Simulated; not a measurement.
# Sr2, r2SCAN: a self-consistent calculation at fixed positions

Program: an electronic-structure code (development build), plane waves with its own PAW datasets. The cell is a known structure type with other elements put in, at an estimated volume. It was generated, and needn't be a real material.

## Input

Lengths are in Å, energies in eV and positions fractional. Keys for the starting density, mixing and convergence are left out.

```yaml
crystal:
  lattice:
    - [1.840686, 3.188158, 0.0]
    - [-1.840686, 3.188158, 0.0]
    - [0.0, 0.0, 5.736379]
  atoms:
    - { symbol: Sr, position: [0.33333, 0.33334, 0.25] }
    - { symbol: Sr, position: [0.66666, 0.66667, 0.75] }
kpoints:
  mp_grid: { grid: [6, 6, 3], shift: [0.0, 0.0, 0.0] }
magnetization:
  spin_polarized: false
scf:
  occupations: { method: fermi_dirac }
  lower_state_search: "off"
hamiltonian:
  pseudopotentials: { kind: paw }
  xc: r2scan
basis:
  ecutwfc: 500
```

## Result

- Free energy: -7108.9107 eV per cell, -3554.4554 eV per atom (its zero depends on the PAW datasets)
- Energy extrapolated to zero smearing: -7108.8794 eV per cell
- Valence electrons: 20
- k-points at the start of the run: 14
- Spin: not polarised

Electrons near each atom are the smooth valence density's integral over a sphere (radii in Å: Sr 1.40). The spheres may overlap, only waves up to 11 Å⁻¹ are summed, and the values aren't ionic charges.

| Atom | Electrons |
|---|---|
| Sr 1 | 8.16 |
| Sr 2 | 8.16 |

Long-wave Fourier components of the smooth valence density, as its integral over the cell times exp(-iG·r), in electrons:

| h k l | d, Å | Re | Im |
|---|---|---|---|
| 0 1 0 | 3.188 | -4.75 | 0.00 |
| 1 0 0 | 3.188 | -4.75 | 0.00 |
| 1 1 0 | 3.188 | -4.75 | 0.00 |
| 0 0 2 | 2.868 | -8.61 | 0.00 |
| 0 1 1 | 2.787 | -7.30 | 0.00 |
| 0 1 -1 | 2.787 | 7.30 | 0.00 |
| 1 0 1 | 2.787 | -7.30 | 0.00 |
| 1 0 -1 | 2.787 | 7.30 | 0.00 |
| 1 1 1 | 2.787 | 7.30 | 0.00 |
| 1 1 -1 | 2.787 | -7.30 | 0.00 |
| 0 1 2 | 2.132 | 2.76 | 0.00 |
| 0 1 -2 | 2.132 | 2.76 | 0.00 |
| 1 0 2 | 2.132 | 2.76 | 0.00 |
| 1 0 -2 | 2.132 | 2.76 | 0.00 |

This state isn't known to be the ground state.
